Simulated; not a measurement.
# Si2Li2B, r2SCAN: a self-consistent calculation at fixed positions

Program: an electronic-structure code (development build), plane waves with its own PAW datasets. The cell is a known structure type with other elements put in, then strained and with its atoms displaced. It was generated, and needn't be a real material.

## Input

Lengths are in Å, energies in eV and positions fractional. Keys for the starting density, mixing and convergence are left out.

```yaml
crystal:
  lattice:
    - [-0.007741, 0.012833, 3.386614]
    - [3.558464, -2.373307, 1.675928]
    - [3.59957, 2.423065, -1.692388]
  atoms:
    - { symbol: Si, position: [0.763437, 0.707764, 0.289402] }
    - { symbol: Si, position: [0.212253, 0.292765, 0.715754] }
    - { symbol: Li, position: [0.487406, 0.711105, 0.716803] }
    - { symbol: Li, position: [0.483045, 0.299651, 0.285499] }
    - { symbol: B, position: [0.015881, 0.983152, 0.00599] }
kpoints:
  mp_grid: { grid: [6, 5, 5], shift: [0.5, 0.5, 0.0] }
magnetization:
  spin_polarized: false
scf:
  occupations: { method: fermi_dirac }
  lower_state_search: "off"
hamiltonian:
  pseudopotentials: { kind: paw }
  xc: r2scan
basis:
  ecutwfc: 500
```

## Result

- Free energy: -1842.7838 eV per cell, -368.5568 eV per atom (its zero depends on the PAW datasets)
- Energy extrapolated to zero smearing: -1842.7568 eV per cell
- Valence electrons: 17
- k-points at the start of the run: 75
- Spin: not polarised

Electrons near each atom are the smooth valence density's integral over a sphere (radii in Å: Si 1.40, Li 1.40, B 1.15). The spheres may overlap, only waves up to 11 Å⁻¹ are summed, and the values aren't ionic charges.

| Atom | Electrons |
|---|---|
| Si 1 | 3.93 |
| Si 2 | 3.85 |
| Li 3 | 3.26 |
| Li 4 | 3.26 |
| B 5 | 2.71 |

Long-wave Fourier components of the smooth valence density, as its integral over the cell times exp(-iG·r), in electrons:

| h k l | d, Å | Re | Im |
|---|---|---|---|
| 0 0 1 | 4.018 | 0.03 | -0.05 |
| 0 1 0 | 3.966 | -0.39 | 0.25 |
| 0 1 1 | 3.579 | 1.38 | 0.22 |
| 1 0 -1 | 3.067 | -0.06 | -0.24 |
| 1 1 0 | 3.056 | 0.10 | -0.13 |
| 1 0 0 | 2.779 | -2.04 | -0.45 |
| 1 1 -1 | 2.759 | -1.74 | -0.13 |
| 0 1 -1 | 2.404 | 3.50 | 0.04 |
| 1 1 1 | 2.199 | 3.49 | 0.12 |
| 1 0 -2 | 2.197 | 3.61 | 0.30 |
| 1 -1 -1 | 2.190 | 3.44 | 0.27 |
| 1 2 0 | 2.173 | 3.44 | 0.14 |
| 0 1 2 | 2.149 | 2.49 | -0.09 |
| 0 2 1 | 2.126 | 2.56 | -0.04 |

This state isn't known to be the ground state.
